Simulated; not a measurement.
# Zn2, PBE: a self-consistent calculation at fixed positions

Program: an electronic-structure code (development build), plane waves with its own PAW datasets. The system is an isolated atom, molecule or cluster in a periodic box.

## Input

Lengths are in Å, energies in eV and positions fractional. Keys for the starting density, mixing and convergence are left out.

```yaml
crystal:
  lattice:
    - [5.997709, 0.0, 0.0]
    - [0.0, 10.706311, 0.0]
    - [0.0, 0.0, 7.716973]
  atoms:
    - { symbol: Zn, position: [0.963108, 0.535846, 0.488998] }
    - { symbol: Zn, position: [0.879223, 0.325646, 0.35726] }
kpoints:
  mp_grid: { grid: [1, 1, 1], shift: [0.0, 0.0, 0.0] }
magnetization:
  spin_polarized: false
scf:
  occupations: { method: fermi_dirac }
  lower_state_search: "off"
hamiltonian:
  pseudopotentials: { kind: paw }
  xc: pbe
basis:
  ecutwfc: 420
```

## Result

- Free energy: -6635.9012 eV per cell, -3317.9506 eV per atom (its zero depends on the PAW datasets)
- Energy extrapolated to zero smearing: -6635.9012 eV per cell
- Valence electrons: 24
- k-points at the start of the run: 1
- Spin: not polarised

Electrons near each atom are the smooth valence density's integral over a sphere (radii in Å: Zn 1.40). The spheres may overlap, only waves up to 11 Å⁻¹ are summed, and the values aren't ionic charges.

| Atom | Electrons |
|---|---|
| Zn 1 | 10.91 |
| Zn 2 | 10.91 |

Long-wave Fourier components of the smooth valence density, as its integral over the cell times exp(-iG·r), in electrons:

| h k l | d, Å | Re | Im |
|---|---|---|---|
| 0 1 0 | 10.706 | -16.5 | -7.67 |
| 0 0 1 | 7.717 | -18.2 | -9.53 |
| 0 1 1 | 6.260 | 6.22 | 8.14 |
| 0 1 -1 | 6.260 | 21.1 | -1.01 |
| 1 0 0 | 5.998 | 18.3 | 9.87 |
| 0 2 0 | 5.353 | 3.29 | 3.90 |
| 1 1 0 | 5.233 | -7.50 | -10.1 |
| 1 -1 0 | 5.233 | -19.2 | -1.16 |
| 1 0 1 | 4.736 | -8.85 | -13.1 |
| 1 0 -1 | 4.736 | -20.1 | -0.25 |
| 0 2 1 | 4.399 | 0.71 | 3.22 |
| 0 2 -1 | 4.399 | -11.3 | -4.63 |
| 1 1 1 | 4.331 | 0.71 | 4.49 |
| 1 1 -1 | 4.331 | 15.6 | 7.48 |

This state isn't known to be the ground state.
